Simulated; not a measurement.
# Cl2H2Te2Cd2Ag2Se2, PBE: a self-consistent calculation at fixed positions

Program: an electronic-structure code (development build), plane waves with its own PAW datasets. The cell is a stack of two films. It was generated, and needn't be a real material.

## Input

Lengths are in Å, energies in eV and positions fractional. Keys for the starting density, mixing and convergence are left out.

```yaml
crystal:
  lattice:
    - [4.140045, 0.034455, -0.019568]
    - [-0.06264, -7.735442, 0.004925]
    - [-0.041879, -0.005798, 9.111863]
  atoms:
    - { symbol: Cl, position: [0.9543, 0.664389, 0.113165] }
    - { symbol: Cl, position: [0.46368, 0.665445, 0.336139] }
    - { symbol: H, position: [0.433018, 0.389661, 0.11383] }
    - { symbol: H, position: [0.956279, 0.953352, 0.36184] }
    - { symbol: Te, position: [0.454519, 0.034456, 0.103211] }
    - { symbol: Te, position: [0.966667, 0.288481, 0.351835] }
    - { symbol: Cd, position: [0.724319, 0.810133, 0.626252] }
    - { symbol: Cd, position: [0.223861, 0.565474, 0.870037] }
    - { symbol: Ag, position: [0.264962, 0.131081, 0.632223] }
    - { symbol: Ag, position: [0.690214, 0.240272, 0.850804] }
    - { symbol: Se, position: [0.226001, 0.559187, 0.625492] }
    - { symbol: Se, position: [0.701645, 0.827873, 0.868429] }
kpoints:
  mp_grid: { grid: [4, 3, 2], shift: [0.0, 0.0, 0.0] }
magnetization:
  spin_polarized: false
scf:
  occupations: { method: fermi_dirac }
  lower_state_search: "off"
hamiltonian:
  pseudopotentials: { kind: paw }
  xc: pbe
basis:
  ecutwfc: 420
```

## Result

- Free energy: -58771.8214 eV per cell, -4897.6518 eV per atom (its zero depends on the PAW datasets)
- Energy extrapolated to zero smearing: -58771.7176 eV per cell
- Valence electrons: 158
- k-points at the start of the run: 14
- Spin: not polarised

Electrons near each atom are the smooth valence density's integral over a sphere (radii in Å: Cl 1.28, H 0.66, Te 1.40, Cd 1.40, Ag 1.40, Se 1.40). The spheres may overlap, only waves up to 11 Å⁻¹ are summed, and the values aren't ionic charges.

| Atom | Electrons |
|---|---|
| Cl 1 | 6.12 |
| Cl 2 | 6.08 |
| H 3 | 0.45 |
| H 4 | 0.44 |
| Te 5 | 13.78 |
| Te 6 | 13.74 |
| Cd 7 | 18.83 |
| Cd 8 | 18.87 |
| Ag 9 | 17.83 |
| Ag 10 | 17.84 |
| Se 11 | 15.11 |
| Se 12 | 15.15 |

Long-wave Fourier components of the smooth valence density, as its integral over the cell times exp(-iG·r), in electrons:

| h k l | d, Å | Re | Im |
|---|---|---|---|
| 0 0 1 | 9.112 | 2.40 | 45.0 |
| 0 1 0 | 7.735 | 0.39 | 6.10 |
| 0 1 1 | 5.900 | -10.1 | -0.73 |
| 0 1 -1 | 5.893 | 13.8 | 6.14 |
| 0 0 2 | 4.556 | -10.6 | -1.36 |
| 1 0 0 | 4.139 | -8.69 | -2.18 |
| 0 1 2 | 3.927 | 16.4 | -18.2 |
| 0 1 -2 | 3.924 | -9.27 | 27.7 |
| 0 2 0 | 3.867 | -17.7 | -21.8 |
| 1 0 -1 | 3.782 | -12.8 | 18.7 |
| 1 0 1 | 3.756 | -12.8 | 2.62 |
| 1 -1 0 | 3.675 | -9.42 | 28.7 |
| 1 1 0 | 3.625 | -28.8 | 18.5 |
| 0 2 1 | 3.561 | 15.9 | -7.49 |

This state isn't known to be the ground state.
